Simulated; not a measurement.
# BrSmBi2O4, r2SCAN: a self-consistent calculation at fixed positions

Program: an electronic-structure code (development build), plane waves with its own PAW datasets. The cell is a slab in vacuum. It was generated, and needn't be a real material.

## Input

Lengths are in Å, energies in eV and positions fractional. Keys for the starting density, mixing and convergence are left out.

```yaml
crystal:
  lattice:
    - [3.863253, 0.0, 0.0]
    - [0.062616, -10.021223, 0.0]
    - [0.0, 0.0, 14.514918]
  atoms:
    - { symbol: Br, position: [0.042585, 0.40394, 0.145506] }
    - { symbol: Sm, position: [0.062732, 0.988989, 0.025293] }
    - { symbol: Bi, position: [0.520841, 0.667466, 0.071932] }
    - { symbol: Bi, position: [0.44924, 0.113904, 0.211275] }
    - { symbol: O, position: [0.500173, 0.706805, 0.230538] }
    - { symbol: O, position: [0.017847, 0.775762, 0.111983] }
    - { symbol: O, position: [0.456144, 0.116097, 0.073504] }
    - { symbol: O, position: [0.990338, 0.03262, 0.194935] }
kpoints:
  mp_grid: { grid: [5, 2, 1], shift: [0.0, 0.0, 0.0] }
magnetization:
  spin_polarized: false
scf:
  occupations: { method: fermi_dirac, width: 0.0406 }
  lower_state_search: standard
hamiltonian:
  pseudopotentials: { kind: paw }
  xc: r2scan
basis:
  ecutwfc: 500
```

## Result

- Free energy: -38138.1383 eV per cell, -4767.2673 eV per atom (its zero depends on the PAW datasets)
- Energy extrapolated to zero smearing: -38138.0933 eV per cell
- Valence electrons: 77
- k-points at the start of the run: 6
- Spin: not polarised

Electrons near each atom are the smooth valence density's integral over a sphere (radii in Å: Br 1.40, Sm 1.40, Bi 1.40, O 0.95). The spheres may overlap, only waves up to 11 Å⁻¹ are summed, and the values aren't ionic charges.

| Atom | Electrons |
|---|---|
| Br 1 | 6.00 |
| Sm 2 | 13.78 |
| Bi 3 | 12.60 |
| Bi 4 | 12.98 |
| O 5 | 5.28 |
| O 6 | 5.53 |
| O 7 | 5.75 |
| O 8 | 5.74 |

Long-wave Fourier components of the smooth valence density, as its integral over the cell times exp(-iG·r), in electrons:

| h k l | d, Å | Re | Im |
|---|---|---|---|
| 0 0 1 | 14.515 | 48.3 | -46.5 |
| 0 1 0 | 10.021 | 22.2 | 6.75 |
| 0 1 1 | 8.247 | 14.2 | -3.24 |
| 0 1 -1 | 8.247 | 13.1 | 19.6 |
| 0 0 2 | 7.258 | 2.50 | -42.3 |
| 0 1 2 | 5.878 | 6.35 | 2.53 |
| 0 1 -2 | 5.878 | -3.05 | 16.1 |
| 0 2 0 | 5.011 | 5.36 | -23.0 |
| 0 0 3 | 4.838 | -7.18 | -12.5 |
| 0 2 1 | 4.736 | -11.1 | -10.6 |
| 0 2 -1 | 4.736 | 22.5 | -11.8 |
| 0 1 3 | 4.357 | 13.7 | 9.34 |
| 0 1 -3 | 4.357 | -6.54 | 1.72 |
| 0 2 2 | 4.123 | -5.86 | 6.05 |

This state isn't known to be the ground state.
